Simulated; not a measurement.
# K2Y2Ag2Te6, r2SCAN: a self-consistent calculation at fixed positions

Program: an electronic-structure code (development build), plane waves with its own PAW datasets. The cell is a known structure type with other elements put in, then strained and with its atoms displaced. It was generated, and needn't be a real material.

## Input

Lengths are in Å, energies in eV and positions fractional. Keys for the starting density, mixing and convergence are left out.

```yaml
crystal:
  lattice:
    - [4.503456, -0.01956, -0.004889]
    - [2.284178, -7.41616, 0.016398]
    - [0.012379, 0.028757, -11.200842]
  atoms:
    - { symbol: K, position: [0.756885, 0.489166, 0.762725] }
    - { symbol: K, position: [0.240389, 0.480004, 0.252572] }
    - { symbol: "Y", position: [0.992709, 0.992919, 0.002728] }
    - { symbol: "Y", position: [0.978972, 0.990367, 0.484816] }
    - { symbol: Ag, position: [0.468141, 0.077082, 0.760621] }
    - { symbol: Ag, position: [0.51776, 0.958254, 0.243511] }
    - { symbol: Te, position: [0.338073, 0.306971, 0.944342] }
    - { symbol: Te, position: [0.61497, 0.712077, 0.444652] }
    - { symbol: Te, position: [0.622899, 0.742986, 0.05904] }
    - { symbol: Te, position: [0.34779, 0.275202, 0.549129] }
    - { symbol: Te, position: [0.061475, 0.834804, 0.73034] }
    - { symbol: Te, position: [0.911797, 0.165228, 0.2447] }
kpoints:
  mp_grid: { grid: [4, 3, 2], shift: [0.5, 0.0, 0.0] }
magnetization:
  spin_polarized: false
scf:
  occupations: { method: fermi_dirac }
  lower_state_search: "off"
hamiltonian:
  pseudopotentials: { kind: paw }
  xc: r2scan
basis:
  ecutwfc: 500
```

## Result

- Free energy: -67993.4860 eV per cell, -5666.1238 eV per atom (its zero depends on the PAW datasets)
- Energy extrapolated to zero smearing: -67993.3662 eV per cell
- Valence electrons: 174
- k-points at the start of the run: 12
- Spin: not polarised

Electrons near each atom are the smooth valence density's integral over a sphere (radii in Å: K 1.40, Y 1.40, Ag 1.40, Te 1.40). The spheres may overlap, only waves up to 11 Å⁻¹ are summed, and the values aren't ionic charges.

| Atom | Electrons |
|---|---|
| K 1 | 7.85 |
| K 2 | 7.85 |
| Y 3 | 8.75 |
| Y 4 | 8.77 |
| Ag 5 | 18.07 |
| Ag 6 | 18.18 |
| Te 7 | 14.16 |
| Te 8 | 14.14 |
| Te 9 | 14.25 |
| Te 10 | 14.14 |
| Te 11 | 14.16 |
| Te 12 | 14.28 |

Long-wave Fourier components of the smooth valence density, as its integral over the cell times exp(-iG·r), in electrons:

| h k l | d, Å | Re | Im |
|---|---|---|---|
| 0 0 1 | 11.201 | 0.84 | -2.16 |
| 0 1 0 | 7.406 | 38.8 | -3.53 |
| 0 1 -1 | 6.192 | -5.81 | 2.16 |
| 0 1 1 | 6.163 | 7.06 | -4.75 |
| 0 0 2 | 5.600 | -15.8 | -0.23 |
| 0 1 -2 | 4.478 | -25.1 | 9.68 |
| 0 1 2 | 4.456 | -16.6 | 0.38 |
| 1 1 0 | 4.319 | -26.3 | 3.89 |
| 1 0 0 | 4.298 | -25.0 | -1.96 |
| 1 1 1 | 4.031 | -21.9 | -0.12 |
| 1 1 -1 | 4.029 | 15.6 | 0.78 |
| 1 0 1 | 4.018 | 13.3 | 2.78 |
| 1 0 -1 | 4.008 | -16.1 | -1.29 |
| 0 0 3 | 3.734 | -4.44 | -2.21 |

This state isn't known to be the ground state.
